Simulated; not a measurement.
# SnAu2, PBE: a self-consistent calculation at fixed positions

Program: an electronic-structure code (development build), plane waves with its own PAW datasets. The system is an isolated atom, molecule or cluster in a periodic box.

## Input

Lengths are in Å, energies in eV and positions fractional. Keys for the starting density, mixing and convergence are left out.

```yaml
crystal:
  lattice:
    - [16.116011, 0.0, 0.0]
    - [0.0, 16.116011, 0.0]
    - [0.0, 0.0, 16.116011]
  atoms:
    - { symbol: Sn, position: [0.5, 0.5, 0.5] }
    - { symbol: Au, position: [0.5, 0.496702269, 0.332239373] }
    - { symbol: Au, position: [0.358253187, 0.594739902, 0.528506057] }
kpoints:
  mp_grid: { grid: [1, 1, 1], shift: [0.0, 0.0, 0.0] }
magnetization:
  spin_polarized: false
scf:
  occupations: { method: gaussian, width: 0.0101 }
  lower_state_search: "off"
hamiltonian:
  pseudopotentials: { kind: paw }
  xc: pbe
basis:
  ecutwfc: 420
```

## Result

- Free energy: -32319.2534 eV per cell, -10773.0845 eV per atom (its zero depends on the PAW datasets)
- Energy extrapolated to zero smearing: -32319.2534 eV per cell
- Valence electrons: 52
- k-points at the start of the run: 1
- Spin: not polarised

Electrons near each atom are the smooth valence density's integral over a sphere (radii in Å: Sn 1.40, Au 1.40). The spheres may overlap, only waves up to 11 Å⁻¹ are summed, and the values aren't ionic charges.

| Atom | Electrons |
|---|---|
| Sn 1 | 11.99 |
| Au 2 | 17.69 |
| Au 3 | 17.67 |

Long-wave Fourier components of the smooth valence density, as its integral over the cell times exp(-iG·r), in electrons:

| h k l | d, Å | Re | Im |
|---|---|---|---|
| 0 0 1 | 16.116 | -41.2 | -13.0 |
| 0 1 0 | 16.116 | -47.7 | 10.1 |
| 1 0 0 | 16.116 | -44.0 | -14.6 |
| 0 1 1 | 11.396 | 35.1 | 3.32 |
| 0 1 -1 | 11.396 | 39.4 | -23.3 |
| 1 0 1 | 11.396 | 36.2 | 28.0 |
| 1 0 -1 | 11.396 | 31.1 | 0.16 |
| 1 1 0 | 11.396 | 49.2 | 5.73 |
| 1 -1 0 | 11.396 | 33.1 | 18.0 |
| 1 1 1 | 9.305 | -39.4 | -18.0 |
| 1 1 -1 | 9.305 | -38.2 | 7.27 |
| 1 -1 1 | 9.305 | -26.8 | -33.0 |
| 1 -1 -1 | 9.305 | -19.8 | -2.18 |
| 0 0 2 | 8.058 | 20.0 | 9.16 |

This state isn't known to be the ground state.
